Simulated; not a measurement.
# HoBi, r2SCAN: a self-consistent calculation at fixed positions

Program: an electronic-structure code (development build), plane waves with its own PAW datasets. The cell is a known structure type with other elements put in, at an estimated volume. It was generated, and needn't be a real material.

## Input

Lengths are in Å, energies in eV and positions fractional. Keys for the starting density, mixing and convergence are left out.

```yaml
crystal:
  lattice:
    - [3.91741, 0.0, 0.0]
    - [0.0, 3.91741, 0.0]
    - [0.0, 0.0, 3.91741]
  atoms:
    - { symbol: Ho, position: [0.5, 0.5, 0.5] }
    - { symbol: Bi, position: [0.0, 0.0, 0.0] }
kpoints:
  mp_grid: { grid: [5, 5, 5], shift: [0.5, 0.5, 0.5] }
magnetization:
  spin_polarized: false
scf:
  occupations: { method: fermi_dirac }
  lower_state_search: standard
hamiltonian:
  pseudopotentials: { kind: paw }
  xc: r2scan
basis:
  ecutwfc: 500
```

## Result

- Free energy: -23740.6886 eV per cell, -11870.3443 eV per atom (its zero depends on the PAW datasets)
- Energy extrapolated to zero smearing: -23740.5019 eV per cell
- Valence electrons: 36
- k-points at the start of the run: 63 (the crystal's symmetry wasn't imposed)
- Spin: not polarised

Electrons near each atom are the smooth valence density's integral over a sphere (radii in Å: Ho 1.40, Bi 1.40). The spheres may overlap, only waves up to 11 Å⁻¹ are summed, and the values aren't ionic charges.

| Atom | Electrons |
|---|---|
| Ho 1 | 18.84 |
| Bi 2 | 12.98 |

Long-wave Fourier components of the smooth valence density, as its integral over the cell times exp(-iG·r), in electrons:

| h k l | d, Å | Re | Im |
|---|---|---|---|
| 0 0 1 | 3.917 | -5.59 | 0.00 |
| 0 1 0 | 3.917 | -5.59 | 0.00 |
| 1 0 0 | 3.917 | -5.59 | 0.00 |
| 0 1 1 | 2.770 | 20.0 | 0.00 |
| 0 1 -1 | 2.770 | 20.0 | 0.00 |
| 1 0 1 | 2.770 | 20.0 | 0.00 |
| 1 0 -1 | 2.770 | 20.0 | 0.00 |
| 1 1 0 | 2.770 | 20.0 | 0.00 |
| 1 -1 0 | 2.770 | 20.0 | 0.00 |
| 1 1 1 | 2.262 | -5.57 | 0.00 |
| 1 1 -1 | 2.262 | -5.55 | 0.00 |
| 1 -1 1 | 2.262 | -5.55 | 0.00 |
| 1 -1 -1 | 2.262 | -5.55 | 0.00 |
| 0 0 2 | 1.959 | 13.3 | 0.00 |

This state isn't known to be the ground state.
